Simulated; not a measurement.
# Ag4Sb4Li8, a composed functional: a self-consistent calculation at fixed positions

Program: an electronic-structure code (development build), plane waves with its own PAW datasets. The cell is a slab in vacuum. It was generated, and needn't be a real material.

## Input

Lengths are in Å, energies in eV and positions fractional. Keys for the starting density, mixing and convergence are left out.

```yaml
crystal:
  lattice:
    - [4.591954, 0.0, 0.0]
    - [-2.302618, -3.941006, 0.0]
    - [0.0, 0.0, 25.888932]
  atoms:
    - { symbol: Ag, position: [0.909016, 0.97494, 0.12627] }
    - { symbol: Ag, position: [0.588027, 0.333755, 0.265983] }
    - { symbol: Ag, position: [0.256076, 0.725222, 0.417703] }
    - { symbol: Ag, position: [0.924064, 0.063666, 0.564668] }
    - { symbol: Sb, position: [0.988347, 0.05557, 0.012934] }
    - { symbol: Sb, position: [0.580263, 0.333511, 0.16071] }
    - { symbol: Sb, position: [0.211268, 0.693851, 0.303109] }
    - { symbol: Sb, position: [0.000987, 0.109685, 0.452966] }
    - { symbol: Li, position: [0.584913, 0.320563, 0.058676] }
    - { symbol: Li, position: [0.229344, 0.684112, 0.204263] }
    - { symbol: Li, position: [0.832246, 0.989988, 0.342204] }
    - { symbol: Li, position: [0.577411, 0.357909, 0.48894] }
    - { symbol: Li, position: [0.291973, 0.679734, 0.086205] }
    - { symbol: Li, position: [0.879927, 0.981542, 0.235145] }
    - { symbol: Li, position: [0.592224, 0.382847, 0.377168] }
    - { symbol: Li, position: [0.303209, 0.717897, 0.522382] }
kpoints:
  mp_grid: { grid: [5, 5, 1], shift: [0.5, 0.0, 0.0] }
magnetization:
  spin_polarized: false
scf:
  occupations: { method: fermi_dirac, width: 0.0292 }
  lower_state_search: "off"
hamiltonian:
  pseudopotentials: { kind: paw }
  xc: { exchange: r2scan, correlation: pbesol }
basis:
  ecutwfc: 500
```

## Result

- Free energy: -58131.1850 eV per cell, -3633.1991 eV per atom (its zero depends on the PAW datasets)
- Energy extrapolated to zero smearing: -58131.1758 eV per cell
- Valence electrons: 160
- k-points at the start of the run: 13
- Spin: not polarised

Electrons near each atom are the smooth valence density's integral over a sphere (radii in Å: Ag 1.40, Sb 1.40, Li 1.40). The spheres may overlap, only waves up to 11 Å⁻¹ are summed, and the values aren't ionic charges.

| Atom | Electrons |
|---|---|
| Ag 1 | 18.18 |
| Ag 2 | 18.25 |
| Ag 3 | 18.20 |
| Ag 4 | 17.91 |
| Sb 5 | 12.97 |
| Sb 6 | 13.30 |
| Sb 7 | 13.32 |
| Sb 8 | 13.31 |
| Li 9 | 2.78 |
| Li 10 | 2.82 |
| Li 11 | 2.73 |
| Li 12 | 2.74 |
| Li 13 | 2.59 |
| Li 14 | 2.69 |
| Li 15 | 2.59 |
| Li 16 | 2.59 |

Long-wave Fourier components of the smooth valence density, as its integral over the cell times exp(-iG·r), in electrons:

| h k l | d, Å | Re | Im |
|---|---|---|---|
| 0 0 1 | 25.889 | -21.9 | -79.0 |
| 0 0 2 | 12.944 | 15.2 | -12.2 |
| 0 0 3 | 8.630 | -14.0 | -7.17 |
| 0 0 4 | 6.472 | 4.36 | -6.53 |
| 0 0 5 | 5.178 | 1.90 | -1.76 |
| 0 0 6 | 4.315 | -15.3 | 24.9 |
| 1 -1 0 | 3.971 | 14.0 | 6.88 |
| 1 0 0 | 3.965 | 23.3 | 3.61 |
| 0 1 0 | 3.941 | 26.2 | -10.1 |
| 1 -1 1 | 3.925 | -0.41 | -6.67 |
| 1 -1 -1 | 3.925 | 35.0 | -22.5 |
| 1 0 1 | 3.919 | -6.41 | 26.6 |
| 1 0 -1 | 3.919 | -5.24 | 6.36 |
| 0 1 1 | 3.896 | -0.15 | -1.70 |

This state isn't known to be the ground state.
